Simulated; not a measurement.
# Te2Gd2S, r2SCAN: a self-consistent calculation at fixed positions

Program: an electronic-structure code (development build), plane waves with its own PAW datasets. The cell is a known structure type with other elements put in, at an estimated volume. It was generated, and needn't be a real material.

## Input

Lengths are in Å, energies in eV and positions fractional. Keys for the starting density, mixing and convergence are left out.

```yaml
crystal:
  lattice:
    - [2.250704, 3.898329, 0.0]
    - [-2.250704, 3.898329, 0.0]
    - [0.0, 0.0, 7.789504]
  atoms:
    - { symbol: Te, position: [0.3333, 0.3334, 0.372] }
    - { symbol: Te, position: [0.6667, 0.6666, 0.628] }
    - { symbol: Gd, position: [0.6667, 0.6666, 0.268] }
    - { symbol: Gd, position: [0.3333, 0.3334, 0.732] }
    - { symbol: S, position: [0.0, 0.0, 0.0] }
kpoints:
  mp_grid: { grid: [5, 5, 3], shift: [0.0, 0.0, 0.5] }
magnetization:
  spin_polarized: false
scf:
  occupations: { method: fermi_dirac }
  lower_state_search: standard
hamiltonian:
  pseudopotentials: { kind: paw }
  xc: r2scan
basis:
  ecutwfc: 500
```

## Result

- Free energy: -33575.9686 eV per cell, -6715.1937 eV per atom (its zero depends on the PAW datasets)
- Energy extrapolated to zero smearing: -33575.8110 eV per cell
- Valence electrons: 74
- k-points at the start of the run: 24
- Spin: not polarised

Electrons near each atom are the smooth valence density's integral over a sphere (radii in Å: Te 1.40, Gd 1.40, S 1.32). The spheres may overlap, only waves up to 11 Å⁻¹ are summed, and the values aren't ionic charges.

| Atom | Electrons |
|---|---|
| Te 1 | 14.56 |
| Te 2 | 14.56 |
| Gd 3 | 16.04 |
| Gd 4 | 16.04 |
| S 5 | 5.16 |

Long-wave Fourier components of the smooth valence density, as its integral over the cell times exp(-iG·r), in electrons:

| h k l | d, Å | Re | Im |
|---|---|---|---|
| 0 0 1 | 7.790 | -18.5 | 0.00 |
| 0 1 0 | 3.898 | -20.3 | 0.00 |
| 1 0 0 | 3.898 | -20.3 | 0.00 |
| 1 1 0 | 3.898 | -20.3 | 0.00 |
| 0 0 2 | 3.895 | -21.7 | 0.00 |
| 0 1 1 | 3.486 | 19.1 | 0.00 |
| 0 1 -1 | 3.486 | 5.19 | 0.00 |
| 1 1 1 | 3.486 | 5.18 | 0.00 |
| 1 1 -1 | 3.486 | 19.1 | 0.00 |
| 1 0 1 | 3.486 | 19.1 | 0.00 |
| 1 0 -1 | 3.486 | 5.18 | 0.00 |
| 0 1 2 | 2.755 | 23.3 | 0.00 |
| 0 1 -2 | 2.755 | 0.86 | 0.00 |
| 1 1 2 | 2.755 | 0.85 | 0.00 |

This state isn't known to be the ground state.
